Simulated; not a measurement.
# TbCd, a composed functional: a self-consistent calculation at fixed positions

Program: an electronic-structure code (development build), plane waves with its own PAW datasets. The cell matches entry 1524580 of the Crystallography Open Database, at 1.045 times its volume per atom.

## Input

Lengths are in Å, energies in eV and positions fractional. Keys for the starting density, mixing and convergence are left out.

```yaml
crystal:
  lattice:
    - [3.78921116, 0.0, 0.0]
    - [0.0, 3.78921116, 0.0]
    - [0.0, 0.0, 3.78921116]
  atoms:
    - { symbol: Tb, position: [0.0, 0.0, 0.0], spin: 6.0 }
    - { symbol: Cd, position: [0.5, 0.5, 0.5] }
kpoints:
  mp_grid: { grid: [3, 3, 3], shift: [0, 0, 0] }
magnetization:
  spin_polarized: true
scf:
  occupations: { method: methfessel_paxton, width: 0.0169 }
hamiltonian:
  pseudopotentials: { kind: paw }
  xc: { exchange: pbe, correlation: pbe, exx: { coeff: 0.202 } }
basis:
  ecutwfc: 420
```

## Result

The hybrid ran on the mesh above. Its free energy and density were then corrected to a 5×5×5 mesh, by adding the change that a PBE run showed between the two meshes.

- Free energy: -18201.3453 eV per cell, -9100.6726 eV per atom (its zero depends on the PAW datasets)
- Valence electrons: 39
- k-points at the start of the run: 4
- Spin: collinear
- Total spin moment of the cell: about 6.6 μB

Electrons near each atom are the smooth valence density's integral over a sphere (radii in Å: Tb 1.40, Cd 1.40). The spheres may overlap, only waves up to 11 Å⁻¹ are summed, and the values aren't ionic charges. The spin moments are the program's own, from other spheres that don't overlap.

| Atom | Electrons | Spin moment, μB |
|---|---|---|
| Tb 1 | 16.59 | 6.14 |
| Cd 2 | 18.81 | 0.06 |

Long-wave Fourier components of the smooth valence density, as its integral over the cell times exp(-iG·r), in electrons:

| h k l | d, Å | Re | Im |
|---|---|---|---|
| 0 0 1 | 3.789 | -2.07 | 0.00 |
| 0 1 0 | 3.789 | -2.07 | 0.00 |
| 1 0 0 | 3.789 | -2.07 | 0.00 |
| 0 1 1 | 2.679 | 22.7 | 0.00 |
| 0 1 -1 | 2.679 | 22.7 | 0.00 |
| 1 0 1 | 2.679 | 22.7 | 0.00 |
| 1 0 -1 | 2.679 | 22.7 | 0.00 |
| 1 1 0 | 2.679 | 22.7 | 0.00 |
| 1 -1 0 | 2.679 | 22.7 | 0.00 |
| 1 1 1 | 2.188 | -1.61 | 0.00 |
| 1 1 -1 | 2.188 | -1.61 | 0.00 |
| 1 -1 1 | 2.188 | -1.61 | 0.00 |
| 1 -1 -1 | 2.188 | -1.61 | 0.00 |
| 0 0 2 | 1.895 | 15.7 | 0.00 |

This state isn't known to be the ground state. An open f shell has many self-consistent states, and a run often ends in a higher one.
